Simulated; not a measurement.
# Ag2Ga2Se4, PBE: a self-consistent calculation at fixed positions

Program: an electronic-structure code (development build), plane waves with its own PAW datasets. The cell matches entry 1509351 of the Crystallography Open Database, at 1.000 times its volume per atom.

## Input

Lengths are in Å, energies in eV and positions fractional. Keys for the starting density, mixing and convergence are left out.

```yaml
crystal:
  lattice:
    - [0.0, 5.973127, 0.0]
    - [5.973127, 0.0, 0.0]
    - [2.986564, 2.986564, -5.440116]
  atoms:
    - { symbol: Ag, position: [0.0, 0.0, 0.0] }
    - { symbol: Ag, position: [0.75, 0.25, 0.5] }
    - { symbol: Ga, position: [0.5, 0.5, 0.0] }
    - { symbol: Ga, position: [0.25, 0.75, 0.5] }
    - { symbol: Se, position: [0.375, 0.395, 0.75] }
    - { symbol: Se, position: [0.605, 0.125, 0.25] }
    - { symbol: Se, position: [0.875, 0.855, 0.75] }
    - { symbol: Se, position: [0.145, 0.625, 0.25] }
kpoints:
  mp_grid: { grid: [4, 4, 4], shift: [0.0, 0.0, 0.5] }
magnetization:
  spin_polarized: false
scf:
  occupations: { method: fermi_dirac, width: 0.0675 }
  lower_state_search: "off"
hamiltonian:
  pseudopotentials: { kind: paw }
  xc: pbe
basis:
  ecutwfc: 420
```

## Result

- Free energy: -44626.9448 eV per cell, -5578.3681 eV per atom (its zero depends on the PAW datasets)
- Energy extrapolated to zero smearing: -44626.9448 eV per cell
- Valence electrons: 128
- k-points at the start of the run: 11
- Spin: not polarised

Electrons near each atom are the smooth valence density's integral over a sphere (radii in Å: Ag 1.40, Ga 1.40, Se 1.40). The spheres may overlap, only waves up to 11 Å⁻¹ are summed, and the values aren't ionic charges.

| Atom | Electrons |
|---|---|
| Ag 1 | 18.17 |
| Ag 2 | 18.17 |
| Ga 3 | 12.10 |
| Ga 4 | 12.10 |
| Se 5 | 15.14 |
| Se 6 | 15.14 |
| Se 7 | 15.14 |
| Se 8 | 15.14 |

Long-wave Fourier components of the smooth valence density, as its integral over the cell times exp(-iG·r), in electrons:

| h k l | d, Å | Re | Im |
|---|---|---|---|
| 0 1 1 | 5.236 | 2.77 | 2.77 |
| 1 0 0 | 5.236 | 2.77 | 2.77 |
| 1 0 1 | 5.236 | 2.77 | -2.77 |
| 0 1 0 | 5.236 | 2.77 | -2.77 |
| 1 -1 -1 | 3.336 | 46.1 | -46.0 |
| 1 1 0 | 3.336 | 46.1 | 46.0 |
| 1 1 2 | 3.336 | 46.1 | -46.0 |
| 1 -1 1 | 3.336 | 46.1 | 46.0 |
| 1 0 -1 | 3.100 | 5.80 | -5.80 |
| 0 1 2 | 3.100 | 5.80 | -5.80 |
| 0 1 -1 | 3.100 | 5.80 | 5.80 |
| 1 0 2 | 3.100 | 5.80 | 5.80 |
| 0 2 1 | 2.987 | 0.50 | 0.00 |
| 2 0 1 | 2.987 | 0.50 | 0.00 |

This state isn't known to be the ground state.
